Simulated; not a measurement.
# BaMoTe3, a composed functional +U: a self-consistent calculation at fixed positions

Program: an electronic-structure code (development build), plane waves with its own PAW datasets. The cell is a known structure type with other elements put in, at an estimated volume. It was generated, and needn't be a real material.

## Input

Lengths are in Å, energies in eV and positions fractional. Keys for the starting density, mixing and convergence are left out.

```yaml
crystal:
  lattice:
    - [5.01184605, 0.0, 0.0]
    - [0.01399555, 5.01182133, 0.0]
    - [0.01399555, 0.01395797, 5.01180848]
  atoms:
    - { symbol: Ba, position: [0.0, 0.0, 0.0] }
    - { symbol: Mo, position: [0.488, 0.488, 0.488] }
    - { symbol: Te, position: [0.5116, 0.5116, 0.0195] }
    - { symbol: Te, position: [0.0195, 0.5116, 0.5116] }
    - { symbol: Te, position: [0.5116, 0.0195, 0.5116] }
kpoints:
  mp_grid: { grid: [4, 4, 4], shift: [0.0, 0.0, 0.0] }
magnetization:
  spin_polarized: false
scf:
  occupations: { method: fermi_dirac }
  lower_state_search: "off"
hamiltonian:
  pseudopotentials: { kind: paw }
  xc: { exchange: pbe, correlation: none }
  hubbard: { projectors: atomic, sites: [{ species: Mo, l: d, u_eff: 3.81 }] }
basis:
  ecutwfc: 420
```

## Result

- Free energy: -31465.7348 eV per cell, -6293.1470 eV per atom (its zero depends on the PAW datasets)
- Energy extrapolated to zero smearing: -31465.6518 eV per cell
- Valence electrons: 72
- k-points at the start of the run: 13
- Spin: not polarised

Electrons near each atom are the smooth valence density's integral over a sphere (radii in Å: Ba 1.40, Mo 1.40, Te 1.40). The spheres may overlap, only waves up to 11 Å⁻¹ are summed, and the values aren't ionic charges.

| Atom | Electrons |
|---|---|
| Ba 1 | 7.40 |
| Mo 2 | 13.55 |
| Te 3 | 14.47 |
| Te 4 | 14.47 |
| Te 5 | 14.47 |

Eigenvalues of the Hubbard occupation matrices (for one spin):

- Mo 2 4d: 0.74 0.74 0.77 0.77 0.77

Long-wave Fourier components of the smooth valence density, as its integral over the cell times exp(-iG·r), in electrons:

| h k l | d, Å | Re | Im |
|---|---|---|---|
| 0 0 1 | 5.012 | -17.7 | -0.53 |
| 1 0 0 | 5.012 | -17.7 | -0.53 |
| 0 1 0 | 5.012 | -17.7 | -0.53 |
| 1 0 1 | 3.549 | 2.98 | 4.03 |
| 0 1 1 | 3.549 | 2.98 | 4.03 |
| 1 1 0 | 3.549 | 2.98 | 4.03 |
| 1 0 -1 | 3.539 | 2.81 | 0.00 |
| 0 1 -1 | 3.539 | 2.81 | 0.00 |
| 1 -1 0 | 3.539 | 2.81 | 0.00 |
| 1 1 1 | 2.902 | 22.2 | -9.10 |
| 1 -1 -1 | 2.891 | 22.8 | 3.05 |
| 1 1 -1 | 2.891 | 22.8 | -3.05 |
| 1 -1 1 | 2.891 | 22.8 | -3.05 |
| 0 0 2 | 2.506 | 31.7 | -3.19 |

This state isn't known to be the ground state.
